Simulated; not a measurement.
# Sb2Se4Ni4Zr2Br2, PBE: a self-consistent calculation at fixed positions

Program: an electronic-structure code (development build), plane waves with its own PAW datasets. The cell is a stack of two films. It was generated, and needn't be a real material.

## Input

Lengths are in Å, energies in eV and positions fractional. Keys for the starting density, mixing and convergence are left out.

```yaml
crystal:
  lattice:
    - [3.651588, -0.024364, 0.008305]
    - [-1.804693, -3.212783, -0.039379]
    - [0.057686, 0.282542, 25.1401]
  atoms:
    - { symbol: Sb, position: [0.748644, 0.539418, 0.159324] }
    - { symbol: Sb, position: [0.415463, 0.869916, 0.472578] }
    - { symbol: Se, position: [0.698693, 0.51999, 0.373373] }
    - { symbol: Se, position: [0.432441, 0.876456, 0.05806] }
    - { symbol: Se, position: [0.748863, 0.532023, 0.577812] }
    - { symbol: Se, position: [0.426642, 0.898592, 0.257783] }
    - { symbol: Ni, position: [0.117585, 0.210704, 0.110904] }
    - { symbol: Ni, position: [0.099816, 0.203652, 0.419788] }
    - { symbol: Ni, position: [0.073861, 0.204558, 0.208867] }
    - { symbol: Ni, position: [0.096933, 0.213363, 0.528265] }
    - { symbol: Zr, position: [0.488796, 0.441643, 0.676149] }
    - { symbol: Zr, position: [0.162339, 0.798259, 0.941113] }
    - { symbol: Br, position: [0.494586, 0.452686, 0.872241] }
    - { symbol: Br, position: [0.174269, 0.77413, 0.750166] }
kpoints:
  mp_grid: { grid: [6, 6, 1], shift: [0.5, 0.5, 0.5] }
magnetization:
  spin_polarized: false
scf:
  occupations: { method: fermi_dirac, width: 0.0483 }
  lower_state_search: "off"
hamiltonian:
  pseudopotentials: { kind: paw }
  xc: pbe
basis:
  ecutwfc: 420
```

## Result

- Free energy: -72143.1904 eV per cell, -5153.0850 eV per atom (its zero depends on the PAW datasets)
- Energy extrapolated to zero smearing: -72143.1474 eV per cell
- Valence electrons: 204
- k-points at the start of the run: 18
- Spin: not polarised

Electrons near each atom are the smooth valence density's integral over a sphere (radii in Å: Sb 1.40, Se 1.40, Ni 1.38, Zr 1.40, Br 1.40). The spheres may overlap, only waves up to 11 Å⁻¹ are summed, and the values aren't ionic charges.

| Atom | Electrons |
|---|---|
| Sb 1 | 13.43 |
| Sb 2 | 13.33 |
| Se 3 | 15.00 |
| Se 4 | 14.99 |
| Se 5 | 15.14 |
| Se 6 | 14.95 |
| Ni 7 | 18.08 |
| Ni 8 | 18.06 |
| Ni 9 | 18.12 |
| Ni 10 | 17.88 |
| Zr 11 | 9.87 |
| Zr 12 | 9.84 |
| Br 13 | 6.17 |
| Br 14 | 6.12 |

Long-wave Fourier components of the smooth valence density, as its integral over the cell times exp(-iG·r), in electrons:

| h k l | d, Å | Re | Im |
|---|---|---|---|
| 0 0 1 | 25.135 | -22.2 | -48.1 |
| 0 0 2 | 12.568 | 20.5 | -26.6 |
| 0 0 3 | 8.378 | -32.9 | -7.99 |
| 0 0 4 | 6.284 | -6.03 | 18.5 |
| 0 0 5 | 5.027 | -0.42 | 2.59 |
| 0 0 6 | 4.189 | -32.6 | -24.3 |
| 0 0 7 | 3.591 | -6.40 | 28.0 |
| 0 1 0 | 3.224 | 0.28 | -21.0 |
| 0 1 -1 | 3.207 | 28.7 | 32.2 |
| 1 0 0 | 3.196 | 8.96 | -23.7 |
| 0 1 1 | 3.189 | -3.10 | -0.42 |
| 1 0 -1 | 3.173 | 1.80 | -0.74 |
| 1 0 1 | 3.167 | -12.1 | -20.2 |
| 1 -1 0 | 3.159 | 24.1 | 5.18 |

This state isn't known to be the ground state.
